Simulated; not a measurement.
# HoGe2Al2, r2SCAN: a self-consistent calculation at fixed positions

Program: an electronic-structure code (development build), plane waves with its own PAW datasets. The cell is a known structure type with other elements put in, at an estimated volume. It was generated, and needn't be a real material.

## Input

Lengths are in Å, energies in eV and positions fractional. Keys for the starting density, mixing and convergence are left out.

```yaml
crystal:
  lattice:
    - [4.235426, 0.0, 0.0]
    - [-2.117713, 3.66799, 0.0]
    - [0.0, 0.0, 6.747472]
  atoms:
    - { symbol: Ho, position: [0.0, 0.0, 0.0] }
    - { symbol: Ge, position: [0.3333, 0.6667, 0.2573] }
    - { symbol: Ge, position: [0.6667, 0.3333, 0.7427] }
    - { symbol: Al, position: [0.3333, 0.6667, 0.642] }
    - { symbol: Al, position: [0.6667, 0.3333, 0.358] }
kpoints:
  mp_grid: { grid: [5, 5, 3], shift: [0.0, 0.0, 0.0] }
magnetization:
  spin_polarized: false
scf:
  occupations: { method: methfessel_paxton, width: 0.0399 }
  lower_state_search: standard
hamiltonian:
  pseudopotentials: { kind: paw }
  xc: r2scan
basis:
  ecutwfc: 500
```

## Result

- Free energy: -21016.8959 eV per cell, -4203.3792 eV per atom (its zero depends on the PAW datasets)
- Energy extrapolated to zero smearing: -21016.8950 eV per cell
- Valence electrons: 55
- k-points at the start of the run: 24
- Spin: not polarised

Electrons near each atom are the smooth valence density's integral over a sphere (radii in Å: Ho 1.40, Ge 1.40, Al 1.40). The spheres may overlap, only waves up to 11 Å⁻¹ are summed, and the values aren't ionic charges.

| Atom | Electrons |
|---|---|
| Ho 1 | 18.90 |
| Ge 2 | 13.27 |
| Ge 3 | 13.27 |
| Al 4 | 2.15 |
| Al 5 | 2.15 |

Long-wave Fourier components of the smooth valence density, as its integral over the cell times exp(-iG·r), in electrons:

| h k l | d, Å | Re | Im |
|---|---|---|---|
| 0 0 1 | 6.747 | 14.9 | 0.00 |
| 0 1 0 | 3.668 | 3.49 | 0.00 |
| 1 0 0 | 3.668 | 3.49 | 0.00 |
| 1 -1 0 | 3.668 | 3.48 | 0.00 |
| 0 0 2 | 3.374 | -6.44 | 0.00 |
| 0 1 1 | 3.223 | 31.8 | 0.00 |
| 0 1 -1 | 3.223 | -1.69 | 0.00 |
| 1 0 1 | 3.223 | -1.69 | 0.00 |
| 1 0 -1 | 3.223 | 31.8 | 0.00 |
| 1 -1 1 | 3.223 | 31.7 | 0.00 |
| 1 -1 -1 | 3.223 | -1.68 | 0.00 |
| 0 1 2 | 2.483 | 19.1 | 0.00 |
| 0 1 -2 | 2.483 | 21.5 | 0.00 |
| 1 0 2 | 2.483 | 21.5 | 0.00 |

This state isn't known to be the ground state.
